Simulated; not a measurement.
# Ti2As2, PBE +U: a self-consistent calculation at fixed positions

Program: an electronic-structure code (development build), plane waves with its own PAW datasets. The cell is a known structure type with other elements put in, at an estimated volume. It was generated, and needn't be a real material.

## Input

Lengths are in Å, energies in eV and positions fractional. Keys for the starting density, mixing and convergence are left out.

```yaml
crystal:
  lattice:
    - [2.82391923, 2.82391923, 0.0]
    - [-2.82391923, 2.82391923, 0.0]
    - [0.0, 0.0, 5.64783846]
  atoms:
    - { symbol: Ti, position: [0.0, 0.0, 0.0], spin: 1.0 }
    - { symbol: Ti, position: [0.5, 0.5, 0.5], spin: 1.0 }
    - { symbol: As, position: [0.5, 0.0, 0.25] }
    - { symbol: As, position: [0.0, 0.5, 0.75] }
kpoints:
  mp_grid: { grid: [5, 5, 3], shift: [0.0, 0.0, 0.0] }
magnetization:
  spin_polarized: true
scf:
  occupations: { method: fermi_dirac }
hamiltonian:
  pseudopotentials: { kind: paw }
  xc: pbe
  hubbard:
    projectors: all-electron-ortho-atomic
    sites: [{ species: Ti, l: d, u_eff: 5.42 }]
basis:
  ecutwfc: 420
```

## Result

- Free energy: -14704.1206 eV per cell, -3676.0301 eV per atom (its zero depends on the PAW datasets)
- Energy extrapolated to zero smearing: -14704.1125 eV per cell
- Valence electrons: 54
- k-points at the start of the run: 38 (the crystal's symmetry wasn't imposed)
- Spin: collinear
- Total spin moment of the cell: about 2.0 μB

Electrons near each atom are the smooth valence density's integral over a sphere (radii in Å: Ti 1.40, As 1.40). The spheres may overlap, only waves up to 11 Å⁻¹ are summed, and the values aren't ionic charges. The spin moments are the program's own, from other spheres that don't overlap.

| Atom | Electrons | Spin moment, μB |
|---|---|---|
| Ti 1 | 10.94 | 1.05 |
| Ti 2 | 10.94 | 1.05 |
| As 3 | 14.52 | -0.17 |
| As 4 | 14.52 | -0.17 |

Long-wave Fourier components of the smooth valence density, as its integral over the cell times exp(-iG·r), in electrons:

| h k l | d, Å | Re | Im |
|---|---|---|---|
| 0 1 1 | 3.261 | 15.3 | -21.5 |
| 0 1 -1 | 3.261 | 15.3 | 21.5 |
| 1 0 1 | 3.261 | 15.3 | 21.5 |
| 1 0 -1 | 3.261 | 15.3 | -21.5 |
| 0 0 2 | 2.824 | -5.49 | 0.00 |
| 1 1 0 | 2.824 | -5.72 | 0.00 |
| 1 -1 0 | 2.824 | -5.49 | 0.00 |
| 0 2 0 | 1.997 | 23.9 | 0.00 |
| 1 1 2 | 1.997 | 23.9 | 0.00 |
| 1 1 -2 | 1.997 | 23.9 | 0.00 |
| 1 -1 2 | 1.997 | 24.2 | 0.00 |
| 1 -1 -2 | 1.997 | 24.2 | 0.00 |
| 2 0 0 | 1.997 | 23.9 | 0.00 |
| 0 1 3 | 1.703 | 7.70 | 11.7 |

This state isn't known to be the ground state.
